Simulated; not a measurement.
# Ag7Br7Sn3Ti3Co3, PBEsol: a self-consistent calculation at fixed positions

Program: an electronic-structure code (development build), plane waves with its own PAW datasets. The cell is a stack of two films. It was generated, and needn't be a real material.

## Input

Lengths are in Å, energies in eV and positions fractional. Keys for the starting density, mixing and convergence are left out.

```yaml
crystal:
  lattice:
    - [4.30777, -0.102699, -0.050701]
    - [2.242824, -3.810041, -0.021232]
    - [-0.41496, -0.038918, 35.077603]
  atoms:
    - { symbol: Ag, position: [0.135537, 0.180424, 0.015917] }
    - { symbol: Ag, position: [0.439535, 0.514046, 0.108885] }
    - { symbol: Ag, position: [0.751788, 0.897299, 0.196499] }
    - { symbol: Ag, position: [0.141143, 0.222035, 0.308893] }
    - { symbol: Ag, position: [0.371742, 0.559635, 0.397212] }
    - { symbol: Ag, position: [0.761177, 0.934038, 0.496348] }
    - { symbol: Ag, position: [0.991208, 0.239965, 0.586065] }
    - { symbol: Br, position: [0.621018, 0.007794, 0.070927] }
    - { symbol: Br, position: [0.99195, 0.258767, 0.160524] }
    - { symbol: Br, position: [0.44077, 0.515986, 0.257563] }
    - { symbol: Br, position: [0.706593, 0.944194, 0.35079] }
    - { symbol: Br, position: [0.037143, 0.256458, 0.446167] }
    - { symbol: Br, position: [0.417226, 0.500532, 0.5396] }
    - { symbol: Br, position: [0.766593, 0.866247, 0.635519] }
    - { symbol: Sn, position: [0.22407, 0.218152, 0.744216] }
    - { symbol: Sn, position: [0.652878, 0.583914, 0.869381] }
    - { symbol: Sn, position: [0.915551, 0.964917, 0.975049] }
    - { symbol: Ti, position: [0.883712, 0.893506, 0.723849] }
    - { symbol: Ti, position: [0.223504, 0.307324, 0.834006] }
    - { symbol: Ti, position: [0.604736, 0.557013, 0.937867] }
    - { symbol: Co, position: [0.576415, 0.638281, 0.699371] }
    - { symbol: Co, position: [0.922429, 0.912249, 0.804766] }
    - { symbol: Co, position: [0.238005, 0.239579, 0.917981] }
kpoints:
  mp_grid: { grid: [5, 5, 1], shift: [0.5, 0.0, 0.0] }
magnetization:
  spin_polarized: false
scf:
  occupations: { method: fermi_dirac }
  lower_state_search: "off"
hamiltonian:
  pseudopotentials: { kind: paw }
  xc: pbesol
basis:
  ecutwfc: 420
```

## Result

- Free energy: -112355.4058 eV per cell, -4885.0176 eV per atom (its zero depends on the PAW datasets)
- Energy extrapolated to zero smearing: -112355.2006 eV per cell
- Valence electrons: 311
- k-points at the start of the run: 13
- Spin: not polarised

Electrons near each atom are the smooth valence density's integral over a sphere (radii in Å: Ag 1.40, Br 1.40, Sn 1.40, Ti 1.40, Co 1.39). The spheres may overlap, only waves up to 11 Å⁻¹ are summed, and the values aren't ionic charges.

| Atom | Electrons |
|---|---|
| Ag 1 | 18.27 |
| Ag 2 | 18.00 |
| Ag 3 | 17.82 |
| Ag 4 | 17.86 |
| Ag 5 | 17.79 |
| Ag 6 | 17.84 |
| Ag 7 | 17.83 |
| Br 8 | 6.17 |
| Br 9 | 6.06 |
| Br 10 | 5.96 |
| Br 11 | 6.06 |
| Br 12 | 5.98 |
| Br 13 | 6.06 |
| Br 14 | 5.97 |
| Sn 15 | 12.44 |
| Sn 16 | 12.50 |
| Sn 17 | 12.65 |
| Ti 18 | 11.05 |
| Ti 19 | 10.82 |
| Ti 20 | 11.08 |
| Co 21 | 16.43 |
| Co 22 | 16.28 |
| Co 23 | 16.48 |

Long-wave Fourier components of the smooth valence density, as its integral over the cell times exp(-iG·r), in electrons:

| h k l | d, Å | Re | Im |
|---|---|---|---|
| 0 0 1 | 35.070 | 23.3 | 25.1 |
| 0 0 2 | 17.535 | 1.13 | 18.0 |
| 0 0 3 | 11.690 | -0.43 | -3.74 |
| 0 0 4 | 8.768 | 6.77 | 8.32 |
| 0 0 5 | 7.014 | -7.49 | 30.0 |
| 0 0 6 | 5.845 | 0.88 | -9.32 |
| 0 0 7 | 5.010 | 16.6 | -1.20 |
| 0 0 8 | 4.384 | -14.0 | 26.4 |
| 0 0 9 | 3.897 | -28.6 | -5.73 |
| 1 1 0 | 3.813 | -8.77 | -6.14 |
| 1 1 -1 | 3.798 | -22.5 | -2.13 |
| 1 1 1 | 3.783 | 9.93 | -19.1 |
| 0 1 0 | 3.756 | 10.9 | -22.2 |
| 1 1 -2 | 3.741 | 16.2 | 4.25 |

This state isn't known to be the ground state.
